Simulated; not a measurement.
# Cl4Rb2Mn, r2SCAN +U with spin-orbit coupling: a self-consistent calculation at fixed positions

Program: an electronic-structure code (development build), plane waves with its own PAW datasets. The cell is strained, with displaced atoms. It was generated, and needn't be a real material.

## Input

Lengths are in Å, energies in eV and positions fractional. Keys for the starting density, mixing and convergence are left out.

```yaml
crystal:
  lattice:
    - [-0.009784, 4.907978, -0.113004]
    - [5.080458, -0.009784, 0.067453]
    - [2.427546, 2.62968, -8.270157]
  atoms:
    - { symbol: Cl, position: [0.130435, 0.157511, 0.688543] }
    - { symbol: Cl, position: [0.841841, 0.846079, 0.309383] }
    - { symbol: Rb, position: [0.412734, 0.38752, 0.287348] }
    - { symbol: Rb, position: [0.663728, 0.632072, 0.703411] }
    - { symbol: Cl, position: [0.519294, 0.982995, 0.997563] }
    - { symbol: Cl, position: [0.010836, 0.475594, 0.017474] }
    - { symbol: Mn, position: [0.990024, 0.959985, 0.993644], spin: 4.5, spin_axis: [0.26939, 0.29182, -0.91775] }
kpoints:
  mp_grid: { grid: [4, 4, 3], shift: [0.5, 0.0, 0.0] }
magnetization:
  noncollinear: true
  spin_orbit: true
scf:
  occupations: { method: methfessel_paxton, width: 0.1037 }
hamiltonian:
  pseudopotentials: { kind: paw_fr }
  xc: r2scan
  hubbard:
    projectors: all-electron-ortho-atomic
    sites: [{ species: Mn, l: d, u_eff: 1.22 }]
basis:
  ecutwfc: 500
```

## Result

- Free energy: -14797.0703 eV per cell, -2113.8672 eV per atom (its zero depends on the PAW datasets)
- Energy extrapolated to zero smearing: -14797.0703 eV per cell
- Valence electrons: 61
- k-points at the start of the run: 48
- Spin: spinor wavefunctions
- Total spin moment of the cell: about (1.4, 1.5, -4.6) μB

Electrons near each atom are the smooth valence density's integral over a sphere (radii in Å: Cl 1.28, Rb 1.40, Mn 1.40). The spheres may overlap, only waves up to 11 Å⁻¹ are summed, and the values aren't ionic charges. The spin moments are the program's own, under a smooth weight round each atom that overlaps its neighbours', so an atom can show some of a neighbour's spin and they needn't add up to the total.

| Atom | Electrons | Spin moment (x, y, z), μB |
|---|---|---|
| Cl 1 | 6.24 | 0.01, 0.01, -0.04 |
| Cl 2 | 6.24 | 0.01, 0.01, -0.04 |
| Rb 3 | 7.46 | 0.00, 0.00, 0.00 |
| Rb 4 | 7.45 | 0.00, 0.00, 0.00 |
| Cl 5 | 6.33 | 0.03, 0.04, -0.11 |
| Cl 6 | 6.30 | 0.02, 0.03, -0.08 |
| Mn 7 | 13.92 | 1.15, 1.25, -3.92 |

Eigenvalues of the Hubbard occupation matrices (spin and orbital together):

- Mn 7 3d: 0.03 0.03 0.04 0.09 0.10 0.99 0.99 1.00 1.00 1.00

Long-wave Fourier components of the smooth valence density, as the integral over the cell of the density times exp(-iG·r), in electrons:

| h k l | d, Å | Re | Im |
|---|---|---|---|
| 0 0 1 | 8.239 | 18.0 | -0.23 |
| 0 1 0 | 4.890 | 9.21 | 3.38 |
| 0 1 1 | 4.818 | 12.0 | 4.21 |
| 1 0 1 | 4.759 | 11.6 | 2.75 |
| 1 0 0 | 4.644 | 10.5 | 3.75 |
| 0 0 2 | 4.120 | 4.45 | -0.61 |
| 0 1 -1 | 3.779 | 11.3 | 0.98 |
| 1 0 2 | 3.743 | 12.1 | -1.98 |
| 0 1 2 | 3.681 | 11.9 | 4.59 |
| 1 0 -1 | 3.579 | 11.3 | -1.98 |
| 1 -1 0 | 3.533 | 21.0 | -1.08 |
| 1 1 1 | 3.523 | 19.7 | 2.14 |
| 1 -1 1 | 3.308 | -2.84 | 0.54 |
| 1 1 2 | 3.256 | -5.99 | 5.46 |

This state isn't known to be the ground state.
